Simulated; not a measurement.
# Co3B2Ce, r2SCAN +U: a self-consistent calculation at fixed positions

Program: an electronic-structure code (development build), plane waves with its own PAW datasets. The cell is strained, with displaced atoms. It was generated, and needn't be a real material.

## Input

Lengths are in Å, energies in eV and positions fractional. Keys for the starting density, mixing and convergence are left out.

```yaml
crystal:
  lattice:
    - [4.85479824, -0.07009114, 0.06043091]
    - [-2.48809977, 4.27994429, -0.01535616]
    - [0.03627526, 0.01029958, 3.05902248]
  atoms:
    - { symbol: Co, position: [0.54114608, 0.01015204, 0.48785536], spin: 3.0 }
    - { symbol: Co, position: [0.50285723, 0.49865934, 0.50402634], spin: 3.0 }
    - { symbol: Co, position: [0.98936727, 0.48024813, 0.50747795], spin: 3.0 }
    - { symbol: B, position: [0.3329658, 0.65903607, 0.02141285] }
    - { symbol: B, position: [0.64991747, 0.35338073, 0.99339947] }
    - { symbol: Ce, position: [0.03035719, 0.02735384, 0.00391321], spin: 1.0 }
kpoints:
  mp_grid: { grid: [4, 4, 6], shift: [0.5, 0.0, 0.0] }
magnetization:
  spin_polarized: true
scf:
  occupations: { method: methfessel_paxton, width: 0.0865 }
hamiltonian:
  pseudopotentials: { kind: paw }
  xc: r2scan
  hubbard:
    projectors: all-electron-ortho-atomic
    sites: [{ species: Co, l: d, u_eff: 3.35 }]
basis:
  ecutwfc: 500
```

## Result

- Free energy: -22291.7188 eV per cell, -3715.2865 eV per atom (its zero depends on the PAW datasets)
- Energy extrapolated to zero smearing: -22291.7190 eV per cell
- Valence electrons: 69
- k-points at the start of the run: 48
- Spin: collinear
- Total spin moment of the cell: about 0.2 μB

Electrons near each atom are the smooth valence density's integral over a sphere (radii in Å: Co 1.39, B 1.15, Ce 1.40). The spheres may overlap, only waves up to 11 Å⁻¹ are summed, and the values aren't ionic charges. The spin moments are the program's own, from other spheres that don't overlap.

| Atom | Electrons | Spin moment, μB |
|---|---|---|
| Co 1 | 17.49 | 1.29 |
| Co 2 | 17.73 | -1.25 |
| Co 3 | 17.61 | 1.21 |
| B 4 | 3.08 | -0.05 |
| B 5 | 3.22 | -0.02 |
| Ce 6 | 9.68 | -0.57 |

Long-wave Fourier components of the smooth valence density, as its integral over the cell times exp(-iG·r), in electrons:

| h k l | d, Å | Re | Im |
|---|---|---|---|
| 1 -1 0 | 4.266 | -8.50 | 3.00 |
| 0 1 0 | 4.244 | -9.63 | -4.02 |
| 1 0 0 | 4.161 | -9.16 | 3.45 |
| 0 0 1 | 3.058 | -30.7 | -0.31 |
| 1 -1 1 | 2.507 | 13.8 | -2.12 |
| 1 0 1 | 2.494 | 12.9 | -3.43 |
| 0 1 1 | 2.490 | 13.3 | 0.01 |
| 1 -2 0 | 2.475 | -6.66 | 0.58 |
| 0 1 -1 | 2.472 | 12.9 | 3.44 |
| 1 -1 -1 | 2.465 | 13.0 | -3.26 |
| 1 0 -1 | 2.436 | 12.6 | -5.44 |
| 2 -1 0 | 2.426 | -7.78 | -4.76 |
| 1 1 0 | 2.414 | -6.01 | 0.36 |
| 2 -2 0 | 2.133 | 30.4 | -5.76 |

This state isn't known to be the ground state. An open f shell has many self-consistent states, and a run often ends in a higher one.
